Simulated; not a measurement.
# Ag7Ga4Co3, PBE: a self-consistent calculation at fixed positions

Program: an electronic-structure code (development build), plane waves with its own PAW datasets. The cell is a known structure type with other elements put in, then strained and with its atoms displaced. It was generated, and needn't be a real material.

## Input

Lengths are in Å, energies in eV and positions fractional. Keys for the starting density, mixing and convergence are left out.

```yaml
crystal:
  lattice:
    - [6.047138, 3.497813, 1.957652]
    - [-5.983377, 3.475112, 1.790735]
    - [0.012221, -6.920966, 1.775321]
  atoms:
    - { symbol: Ag, position: [0.531522, 0.538113, 0.527611] }
    - { symbol: Ga, position: [0.476463, 0.638714, 0.88085] }
    - { symbol: Ga, position: [0.869798, 0.453062, 0.640612] }
    - { symbol: Ga, position: [0.665817, 0.891911, 0.470947] }
    - { symbol: Ga, position: [0.042164, 0.045368, 0.032255] }
    - { symbol: Ag, position: [0.846867, 0.588709, 0.026755] }
    - { symbol: Ag, position: [0.03593, 0.851753, 0.59027] }
    - { symbol: Ag, position: [0.591718, 0.022026, 0.851999] }
    - { symbol: Co, position: [0.529118, 0.364795, 0.088649] }
    - { symbol: Co, position: [0.089187, 0.538689, 0.372329] }
    - { symbol: Co, position: [0.359033, 0.078191, 0.526887] }
    - { symbol: Ag, position: [0.123713, 0.37435, 0.972206] }
    - { symbol: Ag, position: [0.970429, 0.12977, 0.376163] }
    - { symbol: Ag, position: [0.36882, 0.963734, 0.118812] }
kpoints:
  mp_grid: { grid: [4, 4, 4], shift: [0.0, 0.0, 0.5] }
magnetization:
  spin_polarized: false
scf:
  occupations: { method: fermi_dirac }
  lower_state_search: "off"
hamiltonian:
  pseudopotentials: { kind: paw }
  xc: pbe
basis:
  ecutwfc: 420
```

## Result

- Free energy: -83639.6260 eV per cell, -5974.2590 eV per atom (its zero depends on the PAW datasets)
- Energy extrapolated to zero smearing: -83639.3785 eV per cell
- Valence electrons: 236
- k-points at the start of the run: 32
- Spin: not polarised

Electrons near each atom are the smooth valence density's integral over a sphere (radii in Å: Ag 1.40, Ga 1.40, Co 1.39). The spheres may overlap, only waves up to 11 Å⁻¹ are summed, and the values aren't ionic charges.

| Atom | Electrons |
|---|---|
| Ag 1 | 18.21 |
| Ga 2 | 11.97 |
| Ga 3 | 11.94 |
| Ga 4 | 11.99 |
| Ga 5 | 12.12 |
| Ag 6 | 18.20 |
| Ag 7 | 18.22 |
| Ag 8 | 18.16 |
| Co 9 | 16.34 |
| Co 10 | 16.41 |
| Co 11 | 16.35 |
| Ag 12 | 18.14 |
| Ag 13 | 18.13 |
| Ag 14 | 18.11 |

Long-wave Fourier components of the smooth valence density, as its integral over the cell times exp(-iG·r), in electrons:

| h k l | d, Å | Re | Im |
|---|---|---|---|
| 1 0 -1 | 6.018 | 0.25 | 11.5 |
| 1 -1 0 | 6.013 | 2.08 | -11.0 |
| 0 1 -1 | 6.000 | 1.05 | -13.5 |
| 1 0 0 | 4.948 | 2.13 | -2.39 |
| 0 1 0 | 4.848 | 1.86 | -2.17 |
| 0 0 1 | 4.840 | 0.78 | -2.19 |
| 1 1 -1 | 3.823 | -11.8 | -3.90 |
| 1 -1 1 | 3.813 | -7.29 | -2.54 |
| 1 -1 -1 | 3.729 | -5.52 | 2.08 |
| 2 -1 -1 | 3.476 | 4.79 | -3.77 |
| 1 1 -2 | 3.469 | 5.00 | 3.68 |
| 1 -2 1 | 3.466 | 4.33 | 7.02 |
| 2 0 -1 | 3.258 | -10.3 | -0.37 |
| 2 -1 0 | 3.254 | -3.58 | 13.4 |

This state isn't known to be the ground state.
